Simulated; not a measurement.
# MnPt3, r2SCAN0: a self-consistent calculation at fixed positions

Program: an electronic-structure code (development build), plane waves with its own PAW datasets. The cell is strained, with displaced atoms. It was generated, and needn't be a real material.

## Input

Lengths are in Å, energies in eV and positions fractional. Keys for the starting density, mixing and convergence are left out.

```yaml
crystal:
  lattice:
    - [3.879332, -0.045875, -0.068293]
    - [-0.045875, 3.759469, 0.061771]
    - [-0.068293, 0.061771, 3.909263]
  atoms:
    - { symbol: Mn, position: [0.960566, 0.91357, 0.998262], spin: 4.5 }
    - { symbol: Pt, position: [0.984059, 0.469113, 0.508291] }
    - { symbol: Pt, position: [0.48535, 0.912922, 0.520327] }
    - { symbol: Pt, position: [0.397219, 0.466818, 0.016424] }
kpoints:
  mp_grid: { grid: [3, 3, 3], shift: [0, 0, 0] }
magnetization:
  spin_polarized: true
scf:
  occupations: { method: fermi_dirac }
hamiltonian:
  pseudopotentials: { kind: paw }
  xc: r2scan0
basis:
  ecutwfc: 500
```

## Result

The hybrid ran on the mesh above. Its free energy and density were then corrected to a 5×5×5 mesh, by adding the change that an r2SCAN run showed between the two meshes.

- Free energy: -41503.3512 eV per cell, -10375.8378 eV per atom (its zero depends on the PAW datasets)
- Valence electrons: 69
- k-points at the start of the run: 14
- Spin: collinear
- Total spin moment of the cell: about 4.6 μB

Electrons near each atom are the smooth valence density's integral over a sphere (radii in Å: Mn 1.40, Pt 1.40). The spheres may overlap, only waves up to 11 Å⁻¹ are summed, and the values aren't ionic charges. The spin moments are the program's own, from other spheres that don't overlap.

| Atom | Electrons | Spin moment, μB |
|---|---|---|
| Mn 1 | 14.57 | 4.09 |
| Pt 2 | 17.41 | 0.23 |
| Pt 3 | 17.35 | 0.17 |
| Pt 4 | 17.42 | 0.25 |

Long-wave Fourier components of the smooth valence density, as its integral over the cell times exp(-iG·r), in electrons:

| h k l | d, Å | Re | Im |
|---|---|---|---|
| 0 0 1 | 3.906 | -1.35 | 1.15 |
| 1 0 0 | 3.877 | 0.90 | -4.94 |
| 0 1 0 | 3.757 | -4.34 | 7.59 |
| 1 0 -1 | 2.800 | 2.07 | -3.95 |
| 0 1 1 | 2.752 | -0.85 | 1.47 |
| 1 -1 0 | 2.730 | -0.48 | 6.62 |
| 1 0 1 | 2.705 | 0.95 | -3.45 |
| 1 1 0 | 2.667 | -3.92 | 5.56 |
| 0 1 -1 | 2.666 | 0.87 | -1.77 |
| 1 -1 -1 | 2.289 | 30.2 | -1.38 |
| 1 1 -1 | 2.204 | 22.6 | 19.6 |
| 1 1 1 | 2.201 | 24.9 | 16.4 |
| 1 -1 1 | 2.189 | 28.3 | -5.02 |
| 0 0 2 | 1.953 | 25.3 | -3.27 |

This state isn't known to be the ground state.
